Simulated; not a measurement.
# RbScS2, PBE: a self-consistent calculation at fixed positions

Program: an electronic-structure code (development build), plane waves with its own PAW datasets. The cell is disordered. It was generated, and needn't be a real material.

## Input

Lengths are in Å, energies in eV and positions fractional. Keys for the starting density, mixing and convergence are left out.

```yaml
crystal:
  lattice:
    - [5.020334, -0.472881, 0.231816]
    - [-0.705492, 3.870937, 0.29022]
    - [0.021331, 0.102633, 5.619173]
  atoms:
    - { symbol: Rb, position: [0.444762, 0.934511, 0.048968] }
    - { symbol: Sc, position: [0.875637, 0.686677, 0.459738] }
    - { symbol: S, position: [0.018275, 0.233768, 0.801548] }
    - { symbol: S, position: [0.323819, 0.342014, 0.461042] }
kpoints:
  mp_grid: { grid: [4, 5, 3], shift: [0.0, 0.5, 0.0] }
magnetization:
  spin_polarized: false
scf:
  occupations: { method: fermi_dirac }
  lower_state_search: "off"
hamiltonian:
  pseudopotentials: { kind: paw }
  xc: pbe
basis:
  ecutwfc: 420
```

## Result

- Free energy: -7209.5010 eV per cell, -1802.3753 eV per atom (its zero depends on the PAW datasets)
- Energy extrapolated to zero smearing: -7209.4426 eV per cell
- Valence electrons: 32
- k-points at the start of the run: 31
- Spin: not polarised

Electrons near each atom are the smooth valence density's integral over a sphere (radii in Å: Rb 1.40, Sc 1.40, S 1.32). The spheres may overlap, only waves up to 11 Å⁻¹ are summed, and the values aren't ionic charges.

| Atom | Electrons |
|---|---|
| Rb 1 | 7.54 |
| Sc 2 | 9.29 |
| S 3 | 5.28 |
| S 4 | 5.31 |

Long-wave Fourier components of the smooth valence density, as its integral over the cell times exp(-iG·r), in electrons:

| h k l | d, Å | Re | Im |
|---|---|---|---|
| 0 0 1 | 5.581 | -5.16 | -0.91 |
| 1 0 0 | 4.852 | 2.37 | -0.73 |
| 1 0 1 | 3.806 | -6.84 | 0.37 |
| 0 1 0 | 3.781 | 0.36 | 2.23 |
| 1 0 -1 | 3.533 | -7.03 | -7.48 |
| 1 -1 0 | 3.476 | 1.58 | -2.64 |
| 0 1 1 | 3.299 | 12.7 | -2.64 |
| 1 -1 -1 | 3.012 | -4.91 | 6.02 |
| 0 1 -1 | 2.985 | 3.70 | -2.88 |
| 1 -1 1 | 2.893 | -11.6 | 6.75 |
| 0 0 2 | 2.791 | 8.46 | 3.25 |
| 1 1 0 | 2.653 | -8.68 | -0.57 |
| 1 1 1 | 2.512 | 5.17 | -3.96 |
| 1 0 2 | 2.502 | -2.63 | 5.42 |

This state isn't known to be the ground state.
